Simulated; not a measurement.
# Ga4ErV2, PBE: a self-consistent calculation at fixed positions

Program: an electronic-structure code (development build), plane waves with its own PAW datasets. The cell matches entry 1524857 of the Crystallography Open Database, at 1.026 times its volume per atom.

## Input

Lengths are in Å, energies in eV and positions fractional. Keys for the starting density, mixing and convergence are left out.

```yaml
crystal:
  lattice:
    - [0.0, 0.0, 5.282893]
    - [3.321353, -3.321353, 2.641446]
    - [3.321353, 3.321353, -2.641446]
  atoms:
    - { symbol: Ga, position: [0.302, 0.0, 0.604] }
    - { symbol: Ga, position: [0.302, 0.396, 0.0] }
    - { symbol: Ga, position: [0.698, 0.0, 0.396] }
    - { symbol: Ga, position: [0.698, 0.604, 0.0] }
    - { symbol: Er, position: [0.0, 0.0, 0.0] }
    - { symbol: V, position: [0.75, 0.5, 0.5] }
    - { symbol: V, position: [0.25, 0.5, 0.5] }
kpoints:
  mp_grid: { grid: [4, 4, 4], shift: [0.0, 0.5, 0.5] }
magnetization:
  spin_polarized: false
scf:
  occupations: { method: fermi_dirac, width: 0.1199 }
  lower_state_search: "off"
hamiltonian:
  pseudopotentials: { kind: paw }
  xc: pbe
basis:
  ecutwfc: 420
```

## Result

- Free energy: -33045.7023 eV per cell, -4720.8146 eV per atom (its zero depends on the PAW datasets)
- Energy extrapolated to zero smearing: -33045.2584 eV per cell
- Valence electrons: 100
- k-points at the start of the run: 11
- Spin: not polarised

Electrons near each atom are the smooth valence density's integral over a sphere (radii in Å: Ga 1.40, Er 1.40, V 1.40). The spheres may overlap, only waves up to 11 Å⁻¹ are summed, and the values aren't ionic charges.

| Atom | Electrons |
|---|---|
| Ga 1 | 12.29 |
| Ga 2 | 12.29 |
| Ga 3 | 12.29 |
| Ga 4 | 12.29 |
| Er 5 | 20.09 |
| V 6 | 12.15 |
| V 7 | 12.15 |

Long-wave Fourier components of the smooth valence density, as its integral over the cell times exp(-iG·r), in electrons:

| h k l | d, Å | Re | Im |
|---|---|---|---|
| 0 0 1 | 4.697 | 1.27 | 0.00 |
| 0 1 0 | 4.697 | 1.27 | 0.00 |
| 1 0 0 | 4.135 | 3.78 | 0.00 |
| 1 1 0 | 4.135 | 3.78 | 0.00 |
| 1 0 -1 | 4.135 | 3.78 | 0.00 |
| 1 1 -1 | 4.135 | 3.78 | 0.00 |
| 0 1 -1 | 3.321 | 2.88 | 0.00 |
| 0 1 1 | 3.321 | 2.88 | 0.00 |
| 2 1 -1 | 2.641 | 32.3 | 0.00 |
| 1 0 1 | 2.589 | 21.5 | 0.00 |
| 1 1 1 | 2.589 | 21.5 | 0.00 |
| 1 1 -2 | 2.589 | 21.5 | 0.00 |
| 1 2 0 | 2.589 | 21.5 | 0.00 |
| 1 2 -1 | 2.589 | 21.5 | 0.00 |

This state isn't known to be the ground state.
